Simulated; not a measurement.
# Sc10Mg6, LDA: a self-consistent calculation at fixed positions

Program: an electronic-structure code (development build), plane waves with its own PAW datasets. The cell is a known structure type with other elements put in, at an estimated volume. It was generated, and needn't be a real material.

## Input

Lengths are in Å, energies in eV and positions fractional. Keys for the starting density, mixing and convergence are left out.

```yaml
crystal:
  lattice:
    - [7.716711, 0.0, 0.0]
    - [-3.858355, 6.68287, 0.0]
    - [0.0, 0.0, 5.612319]
  atoms:
    - { symbol: Sc, position: [0.3333, 0.6667, 0.0] }
    - { symbol: Sc, position: [0.6666, 0.3333, 0.5] }
    - { symbol: Sc, position: [0.6667, 0.3333, 0.0] }
    - { symbol: Sc, position: [0.3334, 0.6667, 0.5] }
    - { symbol: Mg, position: [0.606, 0.0, 0.25] }
    - { symbol: Mg, position: [0.606, 0.606, 0.75] }
    - { symbol: Mg, position: [0.0, 0.606, 0.25] }
    - { symbol: Mg, position: [0.394, 0.0, 0.75] }
    - { symbol: Mg, position: [0.394, 0.394, 0.25] }
    - { symbol: Mg, position: [0.0, 0.394, 0.75] }
    - { symbol: Sc, position: [0.24, 0.0, 0.25] }
    - { symbol: Sc, position: [0.24, 0.24, 0.75] }
    - { symbol: Sc, position: [0.0, 0.24, 0.25] }
    - { symbol: Sc, position: [0.76, 0.0, 0.75] }
    - { symbol: Sc, position: [0.76, 0.76, 0.25] }
    - { symbol: Sc, position: [0.0, 0.76, 0.75] }
kpoints:
  mp_grid: { grid: [3, 3, 3], shift: [0.0, 0.0, 0.5] }
magnetization:
  spin_polarized: false
scf:
  occupations: { method: fermi_dirac }
  lower_state_search: "off"
hamiltonian:
  pseudopotentials: { kind: paw }
  xc: lda
basis:
  ecutwfc: 420
```

## Result

- Free energy: -32292.7836 eV per cell, -2018.2990 eV per atom (its zero depends on the PAW datasets)
- Energy extrapolated to zero smearing: -32292.3251 eV per cell
- Valence electrons: 170
- k-points at the start of the run: 10
- Spin: not polarised

Electrons near each atom are the smooth valence density's integral over a sphere (radii in Å: Sc 1.40, Mg 1.40). The spheres may overlap, only waves up to 11 Å⁻¹ are summed, and the values aren't ionic charges.

| Atom | Electrons |
|---|---|
| Sc 1 | 9.92 |
| Sc 2 | 9.92 |
| Sc 3 | 9.92 |
| Sc 4 | 9.92 |
| Mg 5 | 9.46 |
| Mg 6 | 9.46 |
| Mg 7 | 9.46 |
| Mg 8 | 9.46 |
| Mg 9 | 9.46 |
| Mg 10 | 9.46 |
| Sc 11 | 9.70 |
| Sc 12 | 9.70 |
| Sc 13 | 9.70 |
| Sc 14 | 9.70 |
| Sc 15 | 9.70 |
| Sc 16 | 9.70 |

Long-wave Fourier components of the smooth valence density, as its integral over the cell times exp(-iG·r), in electrons:

| h k l | d, Å | Re | Im |
|---|---|---|---|
| 0 1 0 | 6.683 | -8.10 | 0.00 |
| 1 0 0 | 6.683 | -8.11 | 0.00 |
| 1 -1 0 | 6.683 | -8.11 | 0.00 |
| 1 1 0 | 3.858 | -3.67 | 0.00 |
| 1 -2 0 | 3.858 | -3.67 | 0.00 |
| 2 -1 0 | 3.858 | -3.67 | 0.00 |
| 0 2 0 | 3.341 | -5.60 | 0.00 |
| 2 0 0 | 3.341 | -5.59 | 0.00 |
| 2 -2 0 | 3.341 | -5.59 | 0.00 |
| 1 1 1 | 3.179 | 7.41 | 0.00 |
| 1 1 -1 | 3.179 | -7.41 | 0.00 |
| 1 -2 1 | 3.179 | 7.41 | 0.00 |
| 1 -2 -1 | 3.179 | -7.41 | 0.00 |
| 2 -1 1 | 3.179 | -7.41 | 0.00 |

This state isn't known to be the ground state.
